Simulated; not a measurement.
# Na2O, a composed functional: a self-consistent calculation at fixed positions

Program: an electronic-structure code (development build), plane waves with its own PAW datasets. The cell matches entry 1010876 of the Crystallography Open Database, at 1.002 times its volume per atom.

## Input

Lengths are in Å, energies in eV and positions fractional. Keys for the starting density, mixing and convergence are left out.

```yaml
crystal:
  lattice:
    - [0.0, 2.77699, 2.77699]
    - [2.77699, 0.0, 2.77699]
    - [2.77699, 2.77699, 0.0]
  atoms:
    - { symbol: Na, position: [0.25, 0.25, 0.25] }
    - { symbol: Na, position: [0.75, 0.75, 0.75] }
    - { symbol: O, position: [0.0, 0.0, 0.0] }
kpoints:
  mp_grid: { grid: [3, 3, 3], shift: [0, 0, 0] }
magnetization:
  spin_polarized: false
scf:
  occupations: { method: fermi_dirac }
hamiltonian:
  pseudopotentials: { kind: paw }
  xc: { preset: r2scan0, exx: 0.377 }
basis:
  ecutwfc: 500
```

## Result

The hybrid ran on the mesh above. Its free energy and density were then corrected to a 6×6×6 mesh, by adding the change that an r2SCAN run showed between the two meshes.

- Free energy: -3545.7187 eV per cell, -1181.9062 eV per atom (its zero depends on the PAW datasets)
- Valence electrons: 24
- k-points at the start of the run: 4
- Spin: not polarised

Electrons near each atom are the smooth valence density's integral over a sphere (radii in Å: Na 1.40, O 0.95). The spheres may overlap, only waves up to 11 Å⁻¹ are summed, and the values aren't ionic charges.

| Atom | Electrons |
|---|---|
| Na 1 | 8.44 |
| Na 2 | 8.44 |
| O 3 | 5.65 |

Long-wave Fourier components of the smooth valence density, as its integral over the cell times exp(-iG·r), in electrons:

| h k l | d, Å | Re | Im |
|---|---|---|---|
| 0 0 1 | 3.207 | 4.95 | 0.00 |
| 0 1 0 | 3.207 | 4.95 | 0.00 |
| 1 0 0 | 3.207 | 4.95 | 0.00 |
| 1 1 1 | 3.207 | 4.95 | 0.00 |
| 0 1 1 | 2.777 | -8.57 | 0.00 |
| 1 0 1 | 2.777 | -8.57 | 0.00 |
| 1 1 0 | 2.777 | -8.57 | 0.00 |
| 0 1 -1 | 1.964 | 13.4 | 0.00 |
| 1 0 -1 | 1.964 | 13.4 | 0.00 |
| 1 1 2 | 1.964 | 13.4 | 0.00 |
| 1 2 1 | 1.964 | 13.4 | 0.00 |
| 1 -1 0 | 1.964 | 13.4 | 0.00 |
| 2 1 1 | 1.964 | 13.4 | 0.00 |
| 0 1 2 | 1.675 | 2.14 | 0.00 |

This state isn't known to be the ground state.
